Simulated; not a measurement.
# Sb, LDA: a self-consistent calculation at fixed positions

Program: an electronic-structure code (development build), plane waves with its own PAW datasets. The system is an isolated atom, molecule or cluster in a periodic box.

## Input

Lengths are in Å, energies in eV and positions fractional. Keys for the starting density, mixing and convergence are left out.

```yaml
crystal:
  lattice:
    - [9.844037, 0.0, 0.0]
    - [0.0, 11.711067, 0.0]
    - [0.0, 0.0, 10.52865]
  atoms:
    - { symbol: Sb, position: [0.796694, 0.442841, 0.163328] }
kpoints:
  mp_grid: { grid: [1, 1, 1], shift: [0.0, 0.0, 0.0] }
magnetization:
  spin_polarized: false
scf:
  occupations: { method: fermi_dirac }
  lower_state_search: "off"
hamiltonian:
  pseudopotentials: { kind: paw }
  xc: lda
basis:
  ecutwfc: 420
```

## Result

- Free energy: -6331.4208 eV per cell, -6331.4208 eV per atom (its zero depends on the PAW datasets)
- Energy extrapolated to zero smearing: -6331.2129 eV per cell
- Valence electrons: 15
- k-points at the start of the run: 1
- Spin: not polarised

Electrons near each atom are the smooth valence density's integral over a sphere (radii in Å: Sb 1.40). The spheres may overlap, only waves up to 11 Å⁻¹ are summed, and the values aren't ionic charges.

| Atom | Electrons |
|---|---|
| Sb 1 | 12.82 |

Long-wave Fourier components of the smooth valence density, as its integral over the cell times exp(-iG·r), in electrons:

| h k l | d, Å | Re | Im |
|---|---|---|---|
| 0 1 0 | 11.711 | -13.4 | -5.03 |
| 0 0 1 | 10.529 | 7.34 | -12.1 |
| 1 0 0 | 9.844 | 4.07 | 13.5 |
| 0 1 1 | 7.830 | -10.7 | 8.40 |
| 0 1 -1 | 7.830 | -2.50 | -13.3 |
| 1 1 0 | 7.535 | 0.89 | -13.5 |
| 1 -1 0 | 7.535 | -8.18 | -10.7 |
| 1 0 1 | 7.191 | 12.9 | 3.32 |
| 1 0 -1 | 7.191 | -8.93 | 9.92 |
| 1 1 1 | 6.128 | -10.5 | -7.34 |
| 1 1 -1 | 6.128 | 11.4 | -5.91 |
| 1 -1 1 | 6.128 | -12.7 | 1.38 |
| 1 -1 -1 | 6.128 | 4.68 | -11.9 |
| 0 2 0 | 5.856 | 9.52 | 8.32 |

This state isn't known to be the ground state.
